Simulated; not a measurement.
# Ni, PBE: a self-consistent calculation at fixed positions

Program: an electronic-structure code (development build), plane waves with its own PAW datasets. The system is an isolated atom, molecule or cluster in a periodic box.

## Input

Lengths are in Å, energies in eV and positions fractional. Keys for the starting density, mixing and convergence are left out.

```yaml
crystal:
  lattice:
    - [6.25994, 0.0, 0.0]
    - [0.0, 5.715711, 0.0]
    - [0.0, 0.0, 9.312055]
  atoms:
    - { symbol: Ni, position: [0.288609, 0.434302, 0.37896] }
kpoints:
  mp_grid: { grid: [1, 1, 1], shift: [0.0, 0.0, 0.0] }
magnetization:
  spin_polarized: false
scf:
  occupations: { method: fermi_dirac }
  lower_state_search: "off"
hamiltonian:
  pseudopotentials: { kind: paw }
  xc: pbe
basis:
  ecutwfc: 420
```

## Result

- Free energy: -5834.9016 eV per cell, -5834.9016 eV per atom (its zero depends on the PAW datasets)
- Energy extrapolated to zero smearing: -5834.6637 eV per cell
- Valence electrons: 18
- k-points at the start of the run: 1
- Spin: not polarised

Electrons near each atom are the smooth valence density's integral over a sphere (radii in Å: Ni 1.38). The spheres may overlap, only waves up to 11 Å⁻¹ are summed, and the values aren't ionic charges.

| Atom | Electrons |
|---|---|
| Ni 1 | 16.77 |

Long-wave Fourier components of the smooth valence density, as its integral over the cell times exp(-iG·r), in electrons:

| h k l | d, Å | Re | Im |
|---|---|---|---|
| 0 0 1 | 9.312 | -12.6 | -12.0 |
| 1 0 0 | 6.260 | -3.99 | -16.1 |
| 0 1 0 | 5.716 | -15.0 | -6.56 |
| 1 0 1 | 5.195 | -7.97 | 14.0 |
| 1 0 -1 | 5.195 | 13.6 | 8.66 |
| 0 1 1 | 4.871 | 6.14 | 14.6 |
| 0 1 -1 | 4.871 | 14.9 | -5.40 |
| 0 0 2 | 4.656 | 0.78 | 15.7 |
| 1 1 0 | 4.221 | -2.59 | 15.1 |
| 1 -1 0 | 4.221 | 9.33 | 12.1 |
| 1 1 1 | 3.844 | 12.0 | -8.91 |
| 1 1 -1 | 3.844 | -8.30 | -12.4 |
| 1 -1 1 | 3.844 | 1.57 | -14.8 |
| 1 -1 -1 | 3.844 | -14.7 | -2.30 |

This state isn't known to be the ground state.
